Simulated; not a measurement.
# Br11PdPb4Cs4, revPBE: a self-consistent calculation at fixed positions

Program: an electronic-structure code (development build), plane waves with its own PAW datasets. The cell is a crystal's, with a point defect. It was generated, and needn't be a real material.

## Input

Lengths are in Å, energies in eV and positions fractional. Keys for the starting density, mixing and convergence are left out.

```yaml
crystal:
  lattice:
    - [5.876682, 5.868491, -5.819403]
    - [-5.844266, 5.751966, 5.735293]
    - [5.922238, -0.025847, 5.839112]
  atoms:
    - { symbol: Br, position: [0.376154, 0.130902, 0.741317] }
    - { symbol: Br, position: [0.876298, 0.624106, 0.758302] }
    - { symbol: Br, position: [0.133631, 0.38155, 0.26306] }
    - { symbol: Br, position: [0.621351, 0.871042, 0.234565] }
    - { symbol: Br, position: [0.994619, 0.014541, 0.504545] }
    - { symbol: Br, position: [0.505171, 0.494935, 0.496644] }
    - { symbol: Br, position: [0.740905, 0.245201, 0.008588] }
    - { symbol: Br, position: [0.249498, 0.737895, 0.998658] }
    - { symbol: Br, position: [0.371986, 0.124836, 0.253131] }
    - { symbol: Br, position: [0.87811, 0.615847, 0.256792] }
    - { symbol: Br, position: [0.122364, 0.368025, 0.751683] }
    - { symbol: Pd, position: [0.637818, 0.870634, 0.741468] }
    - { symbol: Pb, position: [0.250084, 0.239637, 0.498742] }
    - { symbol: Pb, position: [0.754999, 0.76216, 0.498071] }
    - { symbol: Pb, position: [0.494019, 0.99452, 0.998758] }
    - { symbol: Pb, position: [0.995861, 0.500647, 0.999744] }
    - { symbol: Cs, position: [0.997198, 0.999835, 0.986423] }
    - { symbol: Cs, position: [0.49876, 0.492013, 0.98829] }
    - { symbol: Cs, position: [0.755624, 0.24956, 0.49884] }
    - { symbol: Cs, position: [0.25638, 0.75683, 0.487049] }
kpoints:
  mp_grid: { grid: [2, 2, 2], shift: [0.5, 0.0, 0.0] }
magnetization:
  spin_polarized: false
scf:
  occupations: { method: fermi_dirac, width: 0.0392 }
  lower_state_search: "off"
hamiltonian:
  pseudopotentials: { kind: paw }
  xc: revpbe
total_charge: 1
basis:
  ecutwfc: 420
```

## Result

- Free energy: -108048.6840 eV per cell, -5402.4342 eV per atom (its zero depends on the PAW datasets)
- Energy extrapolated to zero smearing: -108048.6837 eV per cell
- Valence electrons: 186
- k-points at the start of the run: 4
- Spin: not polarised

Electrons near each atom are the smooth valence density's integral over a sphere (radii in Å: Br 1.40, Pd 1.40, Pb 1.40, Cs 1.40). The spheres may overlap, only waves up to 11 Å⁻¹ are summed, and the values aren't ionic charges.

| Atom | Electrons |
|---|---|
| Br 1 | 6.10 |
| Br 2 | 6.08 |
| Br 3 | 6.08 |
| Br 4 | 6.08 |
| Br 5 | 6.11 |
| Br 6 | 6.07 |
| Br 7 | 6.08 |
| Br 8 | 6.09 |
| Br 9 | 6.08 |
| Br 10 | 6.07 |
| Br 11 | 6.08 |
| Pd 12 | 17.07 |
| Pb 13 | 11.89 |
| Pb 14 | 11.85 |
| Pb 15 | 11.84 |
| Pb 16 | 11.85 |
| Cs 17 | 6.67 |
| Cs 18 | 6.67 |
| Cs 19 | 6.67 |
| Cs 20 | 6.67 |

Long-wave Fourier components of the smooth valence density, as its integral over the cell times exp(-iG·r), in electrons:

| h k l | d, Å | Re | Im |
|---|---|---|---|
| 1 0 0 | 9.556 | -6.60 | 8.32 |
| 0 1 0 | 9.429 | 8.36 | 6.71 |
| 0 0 1 | 8.316 | -1.20 | 10.7 |
| 1 -1 0 | 8.228 | 1.75 | 10.6 |
| 1 0 1 | 6.282 | -9.22 | -5.90 |
| 0 1 -1 | 6.279 | 4.65 | -6.60 |
| 1 0 -1 | 6.264 | 8.41 | 5.65 |
| 0 1 1 | 6.196 | -9.37 | 9.14 |
| 1 -1 1 | 5.891 | -52.7 | 2.82 |
| 1 1 0 | 5.810 | -52.5 | 0.50 |
| 1 -1 -1 | 5.808 | -32.3 | -4.73 |
| 2 -1 0 | 4.988 | -9.52 | -4.22 |
| 1 -2 0 | 4.933 | 12.0 | 9.20 |
| 2 0 0 | 4.778 | -2.41 | -7.33 |

This state isn't known to be the ground state.
